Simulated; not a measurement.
# Cd2Cl2O4H2Sn2Pt4, a composed functional: a self-consistent calculation at fixed positions

Program: an electronic-structure code (development build), plane waves with its own PAW datasets. The cell is a stack of two films. It was generated, and needn't be a real material.

## Input

Lengths are in Å, energies in eV and positions fractional. Keys for the starting density, mixing and convergence are left out.

```yaml
crystal:
  lattice:
    - [4.057609, 0.05908, -0.023227]
    - [1.977638, -3.39603, 0.031189]
    - [-0.114643, -0.243949, 19.706887]
  atoms:
    - { symbol: Cd, position: [0.717425, 0.313152, 0.362951] }
    - { symbol: Cd, position: [0.014086, 0.680104, 0.133643] }
    - { symbol: Cl, position: [0.698208, 0.36462, 0.055525] }
    - { symbol: Cl, position: [0.017244, 0.693542, 0.287246] }
    - { symbol: O, position: [0.348596, 0.003085, 0.412068] }
    - { symbol: O, position: [0.384349, 0.99119, 0.178599] }
    - { symbol: H, position: [0.344154, 0.040109, 0.365876] }
    - { symbol: H, position: [0.384098, 0.000112, 0.128383] }
    - { symbol: Sn, position: [0.902641, 0.008815, 0.57413] }
    - { symbol: Sn, position: [0.947588, 0.027008, 0.821252] }
    - { symbol: O, position: [0.246322, 0.378083, 0.694261] }
    - { symbol: O, position: [0.603482, 0.637987, 0.937756] }
    - { symbol: Pt, position: [0.261767, 0.324014, 0.864071] }
    - { symbol: Pt, position: [0.599567, 0.675553, 0.624035] }
    - { symbol: Pt, position: [0.281022, 0.328893, 0.542083] }
    - { symbol: Pt, position: [0.618035, 0.629169, 0.779469] }
kpoints:
  mp_grid: { grid: [5, 5, 1], shift: [0.0, 0.0, 0.5] }
magnetization:
  spin_polarized: false
scf:
  occupations: { method: fermi_dirac }
  lower_state_search: "off"
hamiltonian:
  pseudopotentials: { kind: paw }
  xc: { exchange: { b88: 0.34, rpbe: 0.66 }, correlation: pbesol }
basis:
  ecutwfc: 420
```

## Result

- Free energy: -83363.1276 eV per cell, -5210.1955 eV per atom (its zero depends on the PAW datasets)
- Energy extrapolated to zero smearing: -83363.0587 eV per cell
- Valence electrons: 180
- k-points at the start of the run: 13
- Spin: not polarised

Electrons near each atom are the smooth valence density's integral over a sphere (radii in Å: Cd 1.40, Cl 1.28, O 0.95, H 0.66, Sn 1.40, Pt 1.40). The spheres may overlap, only waves up to 11 Å⁻¹ are summed, and the values aren't ionic charges.

| Atom | Electrons |
|---|---|
| Cd 1 | 18.50 |
| Cd 2 | 18.50 |
| Cl 3 | 6.15 |
| Cl 4 | 6.19 |
| O 5 | 5.78 |
| O 6 | 5.72 |
| H 7 | 1.23 |
| H 8 | 1.04 |
| Sn 9 | 13.14 |
| Sn 10 | 13.22 |
| O 11 | 5.31 |
| O 12 | 5.26 |
| Pt 13 | 17.17 |
| Pt 14 | 17.12 |
| Pt 15 | 17.38 |
| Pt 16 | 17.27 |

Long-wave Fourier components of the smooth valence density, as its integral over the cell times exp(-iG·r), in electrons:

| h k l | d, Å | Re | Im |
|---|---|---|---|
| 0 0 1 | 19.701 | -15.0 | 25.8 |
| 0 0 2 | 9.851 | -10.9 | -3.31 |
| 0 0 3 | 6.567 | -26.2 | 3.70 |
| 0 0 4 | 4.925 | -49.6 | -39.3 |
| 0 0 5 | 3.940 | 21.4 | 28.5 |
| 1 0 0 | 3.535 | -2.73 | 5.96 |
| 1 0 -1 | 3.493 | 8.10 | 10.9 |
| 1 0 1 | 3.466 | 13.6 | -17.5 |
| 1 1 0 | 3.446 | -3.25 | -0.15 |
| 0 1 0 | 3.424 | -18.7 | -3.07 |
| 1 1 1 | 3.396 | 8.60 | -1.27 |
| 1 1 -1 | 3.393 | -20.2 | 9.18 |
| 0 1 1 | 3.387 | -5.56 | 8.70 |
| 0 1 -1 | 3.359 | -6.60 | 21.8 |

This state isn't known to be the ground state.
